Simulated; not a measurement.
# Te2Pd, a composed functional +U: a self-consistent calculation at fixed positions

Program: an electronic-structure code (development build), plane waves with its own PAW datasets. The cell is a crystal's, with a point defect. It was generated, and needn't be a real material.

## Input

Lengths are in Å, energies in eV and positions fractional. Keys for the starting density, mixing and convergence are left out.

```yaml
crystal:
  lattice:
    - [4.047416, 0.014107, -0.008107]
    - [-2.011491, 3.498595, -0.010511]
    - [-0.010301, -0.021369, 5.09833]
  atoms:
    - { symbol: Te, position: [0.005233, 0.917246, 0.029108] }
    - { symbol: Pd, position: [0.255775, 0.615374, 0.244167] }
    - { symbol: Te, position: [0.678979, 0.34055, 0.732644] }
kpoints:
  mp_grid: { grid: [5, 5, 4], shift: [0.0, 0.0, 0.0] }
magnetization:
  spin_polarized: false
scf:
  occupations: { method: methfessel_paxton, width: 0.032 }
  lower_state_search: "off"
hamiltonian:
  pseudopotentials: { kind: paw }
  xc:
    exchange: { pbe: { weight: 1.0, kappa: 0.505, mu: 0.1301 } }
    correlation: pbe
  hubbard:
    projectors: all-electron-ortho-atomic
    sites: [{ species: Pd, l: d, u_eff: 3.21 }]
basis:
  ecutwfc: 420
```

## Result

- Free energy: -20685.5452 eV per cell, -6895.1817 eV per atom (its zero depends on the PAW datasets)
- Energy extrapolated to zero smearing: -20685.5451 eV per cell
- Valence electrons: 50
- k-points at the start of the run: 51
- Spin: not polarised

Electrons near each atom are the smooth valence density's integral over a sphere (radii in Å: Te 1.40, Pd 1.40). The spheres may overlap, only waves up to 11 Å⁻¹ are summed, and the values aren't ionic charges.

| Atom | Electrons |
|---|---|
| Te 1 | 14.51 |
| Pd 2 | 17.59 |
| Te 3 | 14.15 |

Eigenvalues of the Hubbard occupation matrices (for one spin):

- Pd 2 4d: 0.90 0.94 0.97 0.98 0.99

Long-wave Fourier components of the smooth valence density, as its integral over the cell times exp(-iG·r), in electrons:

| h k l | d, Å | Re | Im |
|---|---|---|---|
| 0 0 1 | 5.098 | 11.8 | -4.87 |
| 1 0 0 | 3.516 | 5.53 | -3.84 |
| 0 1 0 | 3.506 | -6.29 | 4.99 |
| 1 -1 0 | 3.495 | -4.93 | -4.40 |
| 1 0 -1 | 2.905 | 28.9 | 3.51 |
| 0 1 -1 | 2.900 | -8.07 | 3.37 |
| 1 0 1 | 2.884 | -10.2 | -6.74 |
| 1 -1 1 | 2.883 | 23.1 | -2.26 |
| 1 -1 -1 | 2.881 | -7.69 | -4.61 |
| 0 1 1 | 2.877 | 23.8 | 7.68 |
| 0 0 2 | 2.549 | -10.4 | -5.36 |
| 1 0 -2 | 2.071 | 8.34 | 3.70 |
| 0 1 -2 | 2.070 | 13.8 | 3.63 |
| 1 -1 2 | 2.060 | 11.4 | -4.64 |

This state isn't known to be the ground state.
